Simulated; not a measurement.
# Ag10S8P2Cl4, r2SCAN: a self-consistent calculation at fixed positions

Program: an electronic-structure code (development build), plane waves with its own PAW datasets. The cell is a crystal's, with a point defect. It was generated, and needn't be a real material.

## Input

Lengths are in Å, energies in eV and positions fractional. Keys for the starting density, mixing and convergence are left out.

```yaml
crystal:
  lattice:
    - [-7.538934, -0.013583, 6.44854]
    - [7.562693, 0.042348, 6.476599]
    - [0.026933, 5.726905, 3.244035]
  atoms:
    - { symbol: Ag, position: [0.927941, 0.447559, 0.023182] }
    - { symbol: S, position: [0.434504, 0.947478, 0.037158] }
    - { symbol: Ag, position: [0.237033, 0.442697, 0.382188] }
    - { symbol: Ag, position: [0.727496, 0.931763, 0.40101] }
    - { symbol: Ag, position: [0.659227, 0.437522, 0.597785] }
    - { symbol: Ag, position: [0.167385, 0.926039, 0.588792] }
    - { symbol: Ag, position: [0.468319, 0.243413, 0.376787] }
    - { symbol: Ag, position: [0.966021, 0.735097, 0.402534] }
    - { symbol: Ag, position: [0.93237, 0.143212, 0.584595] }
    - { symbol: Ag, position: [0.43433, 0.66025, 0.638609] }
    - { symbol: S, position: [0.206294, 0.200921, 0.699969] }
    - { symbol: Ag, position: [0.707711, 0.703108, 0.691194] }
    - { symbol: S, position: [0.058978, 0.039181, 0.295329] }
    - { symbol: S, position: [0.539105, 0.562881, 0.31233] }
    - { symbol: P, position: [0.212763, 0.232494, 0.993913] }
    - { symbol: P, position: [0.751248, 0.715614, 0.982575] }
    - { symbol: S, position: [0.467849, 0.226867, 0.001231] }
    - { symbol: S, position: [0.943699, 0.711208, 0.98978] }
    - { symbol: S, position: [0.193634, 0.436837, 0.006604] }
    - { symbol: S, position: [0.72429, 0.931643, 0.992719] }
    - { symbol: Cl, position: [0.731983, 0.223188, 0.346482] }
    - { symbol: Cl, position: [0.232296, 0.716737, 0.369436] }
    - { symbol: Cl, position: [0.892911, 0.41342, 0.654499] }
    - { symbol: Cl, position: [0.385941, 0.890989, 0.63844] }
kpoints:
  mp_grid: { grid: [2, 2, 3], shift: [0.0, 0.0, 0.5] }
magnetization:
  spin_polarized: false
scf:
  occupations: { method: fermi_dirac }
  lower_state_search: "off"
hamiltonian:
  pseudopotentials: { kind: paw }
  xc: r2scan
basis:
  ecutwfc: 500
```

## Result

- Free energy: -89139.2894 eV per cell, -3714.1371 eV per atom (its zero depends on the PAW datasets)
- Energy extrapolated to zero smearing: -89139.1670 eV per cell
- Valence electrons: 276
- k-points at the start of the run: 8
- Spin: not polarised

Electrons near each atom are the smooth valence density's integral over a sphere (radii in Å: Ag 1.40, S 1.32, P 1.39, Cl 1.28). The spheres may overlap, only waves up to 11 Å⁻¹ are summed, and the values aren't ionic charges.

| Atom | Electrons |
|---|---|
| Ag 1 | 17.98 |
| S 2 | 4.86 |
| Ag 3 | 17.91 |
| Ag 4 | 17.99 |
| Ag 5 | 17.95 |
| Ag 6 | 18.00 |
| Ag 7 | 17.91 |
| Ag 8 | 17.93 |
| Ag 9 | 17.87 |
| Ag 10 | 17.96 |
| S 11 | 5.41 |
| Ag 12 | 18.46 |
| S 13 | 5.38 |
| S 14 | 5.23 |
| P 15 | 4.88 |
| P 16 | 5.31 |
| S 17 | 5.08 |
| S 18 | 5.56 |
| S 19 | 5.38 |
| S 20 | 5.21 |
| Cl 21 | 6.23 |
| Cl 22 | 6.17 |
| Cl 23 | 6.21 |
| Cl 24 | 6.29 |

Long-wave Fourier components of the smooth valence density, as its integral over the cell times exp(-iG·r), in electrons:

| h k l | d, Å | Re | Im |
|---|---|---|---|
| 1 0 0 | 9.014 | 7.66 | 18.1 |
| 0 1 0 | 9.011 | -17.3 | 12.8 |
| 1 -1 0 | 7.551 | 21.8 | -5.25 |
| 0 1 1 | 6.051 | -32.5 | -15.1 |
| 1 0 1 | 6.015 | -1.18 | -4.93 |
| 0 0 1 | 5.720 | -82.3 | 6.08 |
| 1 1 1 | 5.637 | 16.1 | 6.37 |
| 1 1 0 | 5.616 | -3.69 | -0.47 |
| 2 -1 0 | 4.594 | -10.7 | 6.67 |
| 1 -2 0 | 4.593 | 9.14 | -10.3 |
| 1 -1 -1 | 4.575 | -24.9 | -11.1 |
| 1 -1 1 | 4.543 | -27.6 | 12.4 |
| 0 2 1 | 4.532 | 26.7 | -0.43 |
| 2 0 0 | 4.507 | -7.14 | 8.71 |

This state isn't known to be the ground state.
